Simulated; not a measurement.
# Se4Cu2Al2, PBE: a self-consistent calculation at fixed positions

Program: an electronic-structure code (development build), plane waves with its own PAW datasets. The cell is a crystal's, with a point defect. It was generated, and needn't be a real material. It carries a charge of -2 e.

## Input

Lengths are in Å, energies in eV and positions fractional. Keys for the starting density, mixing and convergence are left out.

```yaml
crystal:
  lattice:
    - [0.028229, 5.741179, 0.023619]
    - [5.780579, 0.028229, -0.027453]
    - [2.931095, 2.861741, -5.596871]
  atoms:
    - { symbol: Se, position: [0.371633, 0.384233, 0.745988] }
    - { symbol: Se, position: [0.623116, 0.12349, 0.234052] }
    - { symbol: Se, position: [0.8855, 0.853322, 0.756626] }
    - { symbol: Cu, position: [0.111655, 0.611304, 0.259422] }
    - { symbol: Se, position: [0.032161, 0.006385, 0.978323] }
    - { symbol: Cu, position: [0.757519, 0.25836, 0.503291] }
    - { symbol: Al, position: [0.492383, 0.524521, 0.985548] }
    - { symbol: Al, position: [0.257515, 0.756305, 0.498256] }
kpoints:
  mp_grid: { grid: [4, 4, 3], shift: [0.0, 0.0, 0.0] }
magnetization:
  spin_polarized: false
scf:
  occupations: { method: cold, width: 0.0775 }
  lower_state_search: "off"
hamiltonian:
  pseudopotentials: { kind: paw }
  xc: pbe
total_charge: -2
basis:
  ecutwfc: 420
```

## Result

- Free energy: -36184.5477 eV per cell, -4523.0685 eV per atom (its zero depends on the PAW datasets)
- Energy extrapolated to zero smearing: -36184.5485 eV per cell
- Valence electrons: 110
- k-points at the start of the run: 26
- Spin: not polarised

Electrons near each atom are the smooth valence density's integral over a sphere (radii in Å: Se 1.40, Cu 1.40, Al 1.40). The spheres may overlap, only waves up to 11 Å⁻¹ are summed, and the values aren't ionic charges.

| Atom | Electrons |
|---|---|
| Se 1 | 15.33 |
| Se 2 | 15.20 |
| Se 3 | 15.30 |
| Cu 4 | 18.63 |
| Se 5 | 15.25 |
| Cu 6 | 18.49 |
| Al 7 | 2.24 |
| Al 8 | 2.30 |

Long-wave Fourier components of the smooth valence density, as the integral over the cell of the density times exp(-iG·r), in electrons:

| h k l | d, Å | Re | Im |
|---|---|---|---|
| 0 0 1 | 5.595 | -2.94 | -1.04 |
| 0 1 1 | 5.156 | 15.3 | 17.4 |
| 1 0 0 | 5.125 | 16.7 | 10.2 |
| 0 1 0 | 5.115 | 5.90 | -12.5 |
| 1 0 1 | 5.091 | 9.13 | -16.9 |
| 1 1 1 | 4.093 | -0.02 | 3.80 |
| 1 -1 0 | 4.053 | -7.65 | -3.41 |
| 1 1 2 | 3.305 | 31.2 | -51.2 |
| 1 1 0 | 3.302 | 24.4 | 45.1 |
| 1 -1 -1 | 3.302 | 26.0 | -52.5 |
| 1 -1 1 | 3.263 | 29.2 | 48.8 |
| 0 1 2 | 3.148 | 10.2 | -16.9 |
| 1 0 -1 | 3.139 | 9.80 | -13.5 |
| 0 1 -1 | 3.120 | 12.7 | 9.86 |

This state isn't known to be the ground state.
